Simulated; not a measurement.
# Fe2Se8Sc4, r2SCAN: a self-consistent calculation at fixed positions

Program: an electronic-structure code (development build), plane waves with its own PAW datasets. The cell is a known structure type with other elements put in, then strained and with its atoms displaced. It was generated, and needn't be a real material.

## Input

Lengths are in Å, energies in eV and positions fractional. Keys for the starting density, mixing and convergence are left out.

```yaml
crystal:
  lattice:
    - [0.005876, 5.346961, 5.413823]
    - [5.385628, 0.011951, 5.407748]
    - [5.367249, 5.322507, 0.03033]
  atoms:
    - { symbol: Fe, position: [0.128981, 0.138766, 0.126161] }
    - { symbol: Fe, position: [0.866481, 0.867931, 0.891406] }
    - { symbol: Se, position: [0.229909, 0.285893, 0.243192] }
    - { symbol: Se, position: [0.262867, 0.762901, 0.741003] }
    - { symbol: Se, position: [0.247348, 0.234275, 0.720357] }
    - { symbol: Se, position: [0.756978, 0.269506, 0.745184] }
    - { symbol: Se, position: [0.736257, 0.244044, 0.238811] }
    - { symbol: Se, position: [0.711875, 0.753855, 0.757566] }
    - { symbol: Se, position: [0.24178, 0.755542, 0.230675] }
    - { symbol: Se, position: [0.770427, 0.730053, 0.253696] }
    - { symbol: Sc, position: [0.491919, 0.505051, 0.504006] }
    - { symbol: Sc, position: [0.992088, 0.490449, 0.507968] }
    - { symbol: Sc, position: [0.511935, 0.499315, 0.989285] }
    - { symbol: Sc, position: [0.484181, 0.992742, 0.532543] }
kpoints:
  mp_grid: { grid: [3, 3, 3], shift: [0.0, 0.5, 0.5] }
magnetization:
  spin_polarized: false
scf:
  occupations: { method: methfessel_paxton, width: 0.0124 }
  lower_state_search: "off"
hamiltonian:
  pseudopotentials: { kind: paw }
  xc: r2scan
basis:
  ecutwfc: 500
```

## Result

- Free energy: -61372.6648 eV per cell, -4383.7618 eV per atom (its zero depends on the PAW datasets)
- Energy extrapolated to zero smearing: -61372.6647 eV per cell
- Valence electrons: 204
- k-points at the start of the run: 14
- Spin: not polarised

Electrons near each atom are the smooth valence density's integral over a sphere (radii in Å: Fe 1.40, Se 1.40, Sc 1.40). The spheres may overlap, only waves up to 11 Å⁻¹ are summed, and the values aren't ionic charges.

| Atom | Electrons |
|---|---|
| Fe 1 | 15.50 |
| Fe 2 | 15.49 |
| Se 3 | 15.27 |
| Se 4 | 15.28 |
| Se 5 | 15.33 |
| Se 6 | 15.28 |
| Se 7 | 15.19 |
| Se 8 | 15.32 |
| Se 9 | 15.17 |
| Se 10 | 15.27 |
| Sc 11 | 9.42 |
| Sc 12 | 9.80 |
| Sc 13 | 9.79 |
| Sc 14 | 9.87 |

Long-wave Fourier components of the smooth valence density, as its integral over the cell times exp(-iG·r), in electrons:

| h k l | d, Å | Re | Im |
|---|---|---|---|
| 1 1 1 | 6.214 | 13.2 | 2.38 |
| 1 0 0 | 6.205 | 0.74 | -0.35 |
| 0 1 0 | 6.196 | -2.14 | 0.14 |
| 0 0 1 | 6.168 | 2.99 | 1.80 |
| 1 1 0 | 5.396 | -2.82 | -8.56 |
| 0 1 1 | 5.373 | -0.81 | 8.09 |
| 1 0 1 | 5.329 | 0.23 | -5.37 |
| 1 2 1 | 3.816 | -24.6 | -9.46 |
| 2 1 1 | 3.804 | -25.9 | 7.54 |
| 1 0 -1 | 3.799 | 24.6 | 12.7 |
| 1 -1 0 | 3.788 | 23.6 | 1.31 |
| 1 1 2 | 3.779 | -25.6 | 7.21 |
| 0 1 -1 | 3.779 | 25.2 | -1.77 |
| 2 2 1 | 3.258 | -26.5 | -3.22 |

This state isn't known to be the ground state.
